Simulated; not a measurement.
# O6Cr2, a composed functional: a self-consistent calculation at fixed positions

Program: an electronic-structure code (development build), plane waves with its own PAW datasets. The cell is strained, with displaced atoms. It was generated, and needn't be a real material.

## Input

Lengths are in Å, energies in eV and positions fractional. Keys for the starting density, mixing and convergence are left out.

```yaml
crystal:
  lattice:
    - [2.37601386, 4.12895503, -0.05362518]
    - [2.32875684, -4.10250723, 0.09275925]
    - [-0.04692983, 0.09824539, -5.58849607]
  atoms:
    - { symbol: O, position: [0.13921326, 0.45473034, 0.76001436] }
    - { symbol: O, position: [0.44833375, 0.14210964, 0.2473356] }
    - { symbol: Cr, position: [0.89024171, 0.09189236, 0.75179323] }
    - { symbol: Cr, position: [0.10220356, 0.90185435, 0.25071892] }
    - { symbol: O, position: [0.88783293, 0.87926873, 0.99399423] }
    - { symbol: O, position: [0.87429134, 0.87952546, 0.49125318] }
    - { symbol: O, position: [0.66615172, 0.21311171, 0.74611144] }
    - { symbol: O, position: [0.22052407, 0.6609637, 0.24332944] }
kpoints:
  mp_grid: { grid: [3, 3, 2], shift: [0, 0, 0] }
magnetization:
  spin_polarized: false
scf:
  occupations: { method: fermi_dirac }
hamiltonian:
  pseudopotentials: { kind: paw }
  xc: { exchange: pbe, correlation: pbe, exx: { coeff: 0.333 } }
basis:
  ecutwfc: 420
```

## Result

The hybrid ran on the mesh above. Its free energy and density were then corrected to a 5×5×3 mesh, by adding the change that a PBE run showed between the two meshes.

- Free energy: -10146.7113 eV per cell, -1268.3389 eV per atom (its zero depends on the PAW datasets)
- Valence electrons: 64
- k-points at the start of the run: 10
- Spin: not polarised

Electrons near each atom are the smooth valence density's integral over a sphere (radii in Å: O 0.95, Cr 1.40). The spheres may overlap, only waves up to 11 Å⁻¹ are summed, and the values aren't ionic charges.

| Atom | Electrons |
|---|---|
| O 1 | 5.84 |
| O 2 | 5.96 |
| Cr 3 | 17.87 |
| Cr 4 | 17.88 |
| O 5 | 5.85 |
| O 6 | 5.89 |
| O 7 | 5.98 |
| O 8 | 5.86 |

Long-wave Fourier components of the smooth valence density, as its integral over the cell times exp(-iG·r), in electrons:

| h k l | d, Å | Re | Im |
|---|---|---|---|
| 0 0 1 | 5.585 | 0.64 | -0.11 |
| 1 -1 0 | 4.114 | 3.35 | 0.23 |
| 1 0 0 | 4.105 | 21.2 | 1.23 |
| 0 1 0 | 4.063 | 21.8 | 1.41 |
| 1 -1 1 | 3.370 | -24.4 | -0.49 |
| 0 1 -1 | 3.337 | -17.5 | 3.82 |
| 1 0 1 | 3.312 | -17.9 | 3.17 |
| 1 0 -1 | 3.303 | 18.9 | -4.66 |
| 1 -1 -1 | 3.257 | 23.6 | 0.54 |
| 0 1 1 | 3.236 | 16.6 | -3.64 |
| 0 0 2 | 2.793 | -25.6 | 0.92 |
| 2 -1 0 | 2.381 | 5.02 | 12.8 |
| 1 -2 0 | 2.357 | 6.22 | -13.2 |
| 1 1 0 | 2.352 | 14.9 | 16.9 |

This state isn't known to be the ground state.
